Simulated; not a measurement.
# SeTe, PBEsol: a self-consistent calculation at fixed positions

Program: an electronic-structure code (development build), plane waves with its own PAW datasets. The cell is a known structure type with other elements put in, then strained and with its atoms displaced. It was generated, and needn't be a real material.

## Input

Lengths are in Å, energies in eV and positions fractional. Keys for the starting density, mixing and convergence are left out.

```yaml
crystal:
  lattice:
    - [-0.014045, 3.024663, 3.00739]
    - [2.964463, 0.00474, 2.988605]
    - [2.98368, 3.025094, -0.014477]
  atoms:
    - { symbol: Se, position: [0.504626, 0.531454, 0.539389] }
    - { symbol: Te, position: [0.98643, 0.996144, 0.036699] }
kpoints:
  mp_grid: { grid: [5, 5, 5], shift: [0.5, 0.5, 0.0] }
magnetization:
  spin_polarized: false
scf:
  occupations: { method: fermi_dirac, width: 0.0951 }
  lower_state_search: "off"
hamiltonian:
  pseudopotentials: { kind: paw }
  xc: pbesol
basis:
  ecutwfc: 420
```

## Result

- Free energy: -12325.5458 eV per cell, -6162.7729 eV per atom (its zero depends on the PAW datasets)
- Energy extrapolated to zero smearing: -12325.5255 eV per cell
- Valence electrons: 32
- k-points at the start of the run: 63
- Spin: not polarised

Electrons near each atom are the smooth valence density's integral over a sphere (radii in Å: Se 1.40, Te 1.40). The spheres may overlap, only waves up to 11 Å⁻¹ are summed, and the values aren't ionic charges.

| Atom | Electrons |
|---|---|
| Se 1 | 14.82 |
| Te 2 | 13.91 |

Long-wave Fourier components of the smooth valence density, as its integral over the cell times exp(-iG·r), in electrons:

| h k l | d, Å | Re | Im |
|---|---|---|---|
| 0 0 1 | 3.481 | -1.24 | 0.49 |
| 1 0 0 | 3.480 | -1.35 | 1.22 |
| 1 1 1 | 3.458 | -0.12 | 4.07 |
| 0 1 0 | 3.451 | -1.10 | 2.54 |
| 1 0 1 | 3.022 | 19.7 | -4.32 |
| 1 1 0 | 3.005 | 19.8 | -1.42 |
| 0 1 1 | 2.981 | 18.8 | -6.55 |
| 2 1 1 | 2.133 | 13.7 | -4.21 |
| 0 1 -1 | 2.130 | 14.5 | 2.05 |
| 1 0 -1 | 2.128 | 14.2 | 3.80 |
| 1 1 2 | 2.124 | 12.2 | -7.65 |
| 1 -1 0 | 2.121 | 14.5 | 1.77 |
| 1 2 1 | 2.105 | 12.7 | -5.69 |
| 1 0 2 | 1.821 | -1.21 | 1.59 |

This state isn't known to be the ground state.
